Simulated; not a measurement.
# CdTe, PBE: a self-consistent calculation at fixed positions

Program: an electronic-structure code (development build), plane waves with its own PAW datasets. The cell matches entry 1010539 of the Crystallography Open Database, at 1.048 times its volume per atom.

## Input

Lengths are in Å, energies in eV and positions fractional. Keys for the starting density, mixing and convergence are left out.

```yaml
crystal:
  lattice:
    - [0.0, 3.255155, 3.255155]
    - [3.255155, 0.0, 3.255155]
    - [3.255155, 3.255155, 0.0]
  atoms:
    - { symbol: Cd, position: [0.0, 0.0, 0.0] }
    - { symbol: Te, position: [0.25, 0.25, 0.25] }
kpoints:
  mp_grid: { grid: [5, 5, 5], shift: [0.0, 0.0, 0.0] }
magnetization:
  spin_polarized: false
scf:
  occupations: { method: fermi_dirac, width: 0.0238 }
  lower_state_search: "off"
hamiltonian:
  pseudopotentials: { kind: paw }
  xc: pbe
basis:
  ecutwfc: 420
```

## Result

- Free energy: -15235.3011 eV per cell, -7617.6506 eV per atom (its zero depends on the PAW datasets)
- Energy extrapolated to zero smearing: -15235.3011 eV per cell
- Valence electrons: 36
- k-points at the start of the run: 10
- Spin: not polarised

Electrons near each atom are the smooth valence density's integral over a sphere (radii in Å: Cd 1.40, Te 1.40). The spheres may overlap, only waves up to 11 Å⁻¹ are summed, and the values aren't ionic charges.

| Atom | Electrons |
|---|---|
| Cd 1 | 18.72 |
| Te 2 | 14.18 |

Long-wave Fourier components of the smooth valence density, as its integral over the cell times exp(-iG·r), in electrons:

| h k l | d, Å | Re | Im |
|---|---|---|---|
| 0 1 0 | 3.759 | 15.3 | -11.2 |
| 1 0 0 | 3.759 | 15.3 | -11.2 |
| 0 0 1 | 3.759 | 15.3 | -11.2 |
| 1 1 1 | 3.759 | 15.3 | 11.2 |
| 1 1 0 | 3.255 | 4.09 | 0.00 |
| 0 1 1 | 3.255 | 4.09 | 0.00 |
| 1 0 1 | 3.255 | 4.09 | 0.00 |
| 1 -1 0 | 2.302 | 17.9 | 0.00 |
| 0 1 -1 | 2.302 | 17.9 | 0.00 |
| 1 0 -1 | 2.302 | 17.9 | 0.00 |
| 1 2 1 | 2.302 | 17.9 | 0.00 |
| 2 1 1 | 2.302 | 17.9 | 0.00 |
| 1 1 2 | 2.302 | 17.9 | 0.00 |
| 0 2 1 | 1.963 | 9.01 | 5.79 |

This state isn't known to be the ground state.
